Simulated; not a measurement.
# C4Zr4, r2SCAN: a self-consistent calculation at fixed positions

Program: an electronic-structure code (development build), plane waves with its own PAW datasets. The cell is a slab in vacuum. It was generated, and needn't be a real material.

## Input

Lengths are in Å, energies in eV and positions fractional. Keys for the starting density, mixing and convergence are left out.

```yaml
crystal:
  lattice:
    - [3.35085, 0.0, 0.0]
    - [-1.609207, 2.828201, 0.0]
    - [0.0, 0.0, 25.45203994]
  atoms:
    - { symbol: C, position: [0.215785, 0.72212, 0.38022682] }
    - { symbol: C, position: [0.503134, 0.349356, 0.47319677] }
    - { symbol: C, position: [0.788415, 0.994278, 0.57188978] }
    - { symbol: C, position: [0.0855, 0.608261, 0.66603856] }
    - { symbol: Zr, position: [0.579104, 0.42594, 0.33396144] }
    - { symbol: Zr, position: [0.852818, 0.026444, 0.42790424] }
    - { symbol: Zr, position: [0.146824, 0.640304, 0.52179087] }
    - { symbol: Zr, position: [0.46314, 0.318083, 0.617813] }
kpoints:
  mp_grid: { grid: [6, 6, 1], shift: [0.5, 0.5, 0.0] }
magnetization:
  spin_polarized: false
scf:
  occupations: { method: fermi_dirac }
  lower_state_search: "off"
hamiltonian:
  pseudopotentials: { kind: paw }
  xc: r2scan
efield:
  axis: 3
  dipole_correction: true
  amplitude: 0.121
basis:
  ecutwfc: 500
```

## Result

- Free energy: -17786.7443 eV per cell, -2223.3430 eV per atom (its zero depends on the PAW datasets)
- Energy extrapolated to zero smearing: -17786.6509 eV per cell
- Valence electrons: 64
- k-points at the start of the run: 18
- Spin: not polarised

Electrons near each atom are the smooth valence density's integral over a sphere (radii in Å: C 1.06, Zr 1.40). The spheres may overlap, only waves up to 11 Å⁻¹ are summed, and the values aren't ionic charges.

| Atom | Electrons |
|---|---|
| C 1 | 4.04 |
| C 2 | 4.05 |
| C 3 | 4.01 |
| C 4 | 3.42 |
| Zr 5 | 10.26 |
| Zr 6 | 10.66 |
| Zr 7 | 10.55 |
| Zr 8 | 10.53 |

Long-wave Fourier components of the smooth valence density, as its integral over the cell times exp(-iG·r), in electrons:

| h k l | d, Å | Re | Im |
|---|---|---|---|
| 0 0 1 | 25.452 | -49.5 | -4.03 |
| 0 0 2 | 12.726 | 17.9 | 3.23 |
| 0 0 3 | 8.484 | 7.11 | 1.10 |
| 0 0 4 | 6.363 | -12.2 | -3.50 |
| 0 0 5 | 5.090 | 3.27 | 1.14 |
| 0 0 6 | 4.242 | 5.30 | 3.19 |
| 0 0 7 | 3.636 | -5.35 | -4.42 |
| 0 0 8 | 3.182 | -0.01 | 0.36 |
| 1 0 0 | 2.912 | -3.04 | 0.36 |
| 1 0 1 | 2.893 | 4.77 | 1.48 |
| 1 0 -1 | 2.893 | -3.53 | -1.24 |
| 1 -1 0 | 2.853 | 1.11 | -3.76 |
| 1 0 2 | 2.839 | -0.76 | -0.51 |
| 1 0 -2 | 2.839 | 9.61 | -1.74 |

This state isn't known to be the ground state.
